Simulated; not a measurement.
# In2Nd6, PBE: a self-consistent calculation at fixed positions

Program: an electronic-structure code (development build), plane waves with its own PAW datasets. The cell is strained, with displaced atoms. It was generated, and needn't be a real material.

## Input

Lengths are in Å, energies in eV and positions fractional. Keys for the starting density, mixing and convergence are left out.

```yaml
crystal:
  lattice:
    - [4.918155, 0.029319, -4.764585]
    - [-0.036988, 4.787459, -0.066307]
    - [4.941067, -0.103295, 4.787497]
  atoms:
    - { symbol: In, position: [0.002615, 0.011857, 0.00412] }
    - { symbol: In, position: [0.507421, 0.979853, 0.496576] }
    - { symbol: Nd, position: [0.250651, 0.500379, 0.741219] }
    - { symbol: Nd, position: [0.742068, 0.500566, 0.257597] }
    - { symbol: Nd, position: [0.994417, 0.993806, 0.495855] }
    - { symbol: Nd, position: [0.501138, 0.008423, 0.989991] }
    - { symbol: Nd, position: [0.240579, 0.495258, 0.260249] }
    - { symbol: Nd, position: [0.753824, 0.495374, 0.74345] }
kpoints:
  mp_grid: { grid: [3, 4, 3], shift: [0.0, 0.0, 0.5] }
magnetization:
  spin_polarized: false
scf:
  occupations: { method: fermi_dirac }
  lower_state_search: "off"
hamiltonian:
  pseudopotentials: { kind: paw }
  xc: pbe
basis:
  ecutwfc: 420
```

## Result

- Free energy: -55174.8654 eV per cell, -6896.8582 eV per atom (its zero depends on the PAW datasets)
- Energy extrapolated to zero smearing: -55173.4066 eV per cell
- Valence electrons: 110
- k-points at the start of the run: 19
- Spin: not polarised

Electrons near each atom are the smooth valence density's integral over a sphere (radii in Å: In 1.40, Nd 1.40). The spheres may overlap, only waves up to 11 Å⁻¹ are summed, and the values aren't ionic charges.

| Atom | Electrons |
|---|---|
| In 1 | 11.54 |
| In 2 | 11.57 |
| Nd 3 | 11.63 |
| Nd 4 | 11.65 |
| Nd 5 | 11.67 |
| Nd 6 | 11.63 |
| Nd 7 | 11.65 |
| Nd 8 | 11.66 |

Long-wave Fourier components of the smooth valence density, as its integral over the cell times exp(-iG·r), in electrons:

| h k l | d, Å | Re | Im |
|---|---|---|---|
| 0 0 1 | 6.874 | -2.52 | -0.10 |
| 1 0 0 | 6.844 | 0.36 | 0.86 |
| 1 0 1 | 4.929 | 0.43 | -1.49 |
| 0 1 0 | 4.786 | 0.39 | -0.14 |
| 1 0 -1 | 4.775 | 0.49 | 0.21 |
| 0 1 -1 | 3.985 | 1.82 | -2.56 |
| 1 1 0 | 3.939 | -0.28 | -0.44 |
| 1 -1 0 | 3.905 | -0.10 | 1.72 |
| 0 1 1 | 3.873 | 1.88 | -2.76 |
| 1 -1 1 | 3.460 | 1.70 | -2.83 |
| 0 0 2 | 3.437 | 1.85 | 1.53 |
| 1 1 -1 | 3.428 | 1.84 | -0.13 |
| 2 0 0 | 3.422 | 1.84 | -1.87 |
| 1 1 1 | 3.408 | 1.75 | -0.72 |

This state isn't known to be the ground state.
